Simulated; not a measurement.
# Pt4Cu4As4S7Se, a composed functional +U: a self-consistent calculation at fixed positions

Program: an electronic-structure code (development build), plane waves with its own PAW datasets. The cell is a crystal's, with a point defect. It was generated, and needn't be a real material.

## Input

Lengths are in Å, energies in eV and positions fractional. Keys for the starting density, mixing and convergence are left out.

```yaml
crystal:
  lattice:
    - [-5.832404, -0.02996, 3.711781]
    - [5.852138, 0.033893, 3.742527]
    - [0.04824, 7.966498, 1.867733]
  atoms:
    - { symbol: Pt, position: [0.808366, 0.059384, 0.359871] }
    - { symbol: Pt, position: [0.315607, 0.562041, 0.359584] }
    - { symbol: Pt, position: [0.736939, 0.480159, 0.641208] }
    - { symbol: Pt, position: [0.248538, 0.993167, 0.628332] }
    - { symbol: Cu, position: [0.171952, 0.416856, 0.910271], spin: 1.0 }
    - { symbol: Cu, position: [0.674348, 0.918978, 0.902461], spin: 1.0 }
    - { symbol: Cu, position: [0.38729, 0.123682, 0.090917], spin: 1.0 }
    - { symbol: Cu, position: [0.881875, 0.629977, 0.091742], spin: 1.0 }
    - { symbol: As, position: [0.474774, 0.349009, 0.457609] }
    - { symbol: As, position: [0.978661, 0.850934, 0.459255] }
    - { symbol: As, position: [0.959193, 0.337334, 0.536418] }
    - { symbol: As, position: [0.464716, 0.823797, 0.536456] }
    - { symbol: S, position: [0.50047, 0.146881, 0.834998] }
    - { symbol: S, position: [0.993773, 0.638566, 0.834216] }
    - { symbol: S, position: [0.164111, 0.315978, 0.169737] }
    - { symbol: S, position: [0.657954, 0.814974, 0.167294] }
    - { symbol: S, position: [0.656048, 0.283129, 0.226886] }
    - { symbol: S, position: [0.145532, 0.790511, 0.233971] }
    - { symbol: Se, position: [0.010364, 0.150448, 0.769788] }
    - { symbol: S, position: [0.509517, 0.652204, 0.768987] }
kpoints:
  mp_grid: { grid: [3, 3, 3], shift: [0.5, 0.0, 0.5] }
magnetization:
  spin_polarized: true
scf:
  occupations: { method: gaussian, width: 0.0229 }
hamiltonian:
  pseudopotentials: { kind: paw }
  xc: { exchange: { pbe: 0.18, rpbe: 0.82 }, correlation: lda }
  hubbard:
    projectors: all-electron-ortho-atomic
    sites: [{ species: Cu, l: d, u: 2.37, j: 0.88 }]
basis:
  ecutwfc: 420
```

## Result

- Free energy: -108705.3631 eV per cell, -5435.2682 eV per atom (its zero depends on the PAW datasets)
- Energy extrapolated to zero smearing: -108705.3631 eV per cell
- Valence electrons: 266
- k-points at the start of the run: 14
- Spin: collinear, with every site's spin moment under 0.01 μB

Electrons near each atom are the smooth valence density's integral over a sphere (radii in Å: Pt 1.40, Cu 1.40, As 1.40, S 1.32, Se 1.40). The spheres may overlap, only waves up to 11 Å⁻¹ are summed, and the values aren't ionic charges.

| Atom | Electrons |
|---|---|
| Pt 1 | 17.31 |
| Pt 2 | 17.33 |
| Pt 3 | 17.28 |
| Pt 4 | 17.26 |
| Cu 5 | 19.01 |
| Cu 6 | 19.04 |
| Cu 7 | 18.96 |
| Cu 8 | 18.91 |
| As 9 | 14.46 |
| As 10 | 14.46 |
| As 11 | 14.51 |
| As 12 | 14.53 |
| S 13 | 5.57 |
| S 14 | 5.50 |
| S 15 | 5.54 |
| S 16 | 5.53 |
| S 17 | 5.54 |
| S 18 | 5.57 |
| Se 19 | 15.40 |
| S 20 | 5.57 |

Long-wave Fourier components of the smooth valence density, as its integral over the cell times exp(-iG·r), in electrons:

| h k l | d, Å | Re | Im |
|---|---|---|---|
| 0 0 1 | 7.965 | -22.0 | 8.29 |
| 0 1 0 | 6.172 | 5.55 | -8.15 |
| 1 0 0 | 6.157 | 7.51 | 0.57 |
| 1 -1 0 | 5.842 | 4.40 | 8.32 |
| 0 1 1 | 5.434 | 8.98 | 3.54 |
| 1 0 1 | 5.387 | 1.43 | 9.63 |
| 1 -1 -1 | 4.735 | 9.89 | 0.72 |
| 1 -1 1 | 4.686 | -9.71 | 0.92 |
| 1 0 -1 | 4.480 | 2.66 | -7.76 |
| 0 1 -1 | 4.465 | -7.80 | -5.59 |
| 0 0 2 | 3.983 | 27.9 | 3.77 |
| 0 1 2 | 3.701 | -3.31 | 8.39 |
| 1 0 2 | 3.675 | -7.92 | 0.33 |
| 1 1 1 | 3.630 | -25.4 | 15.3 |

This state isn't known to be the ground state.
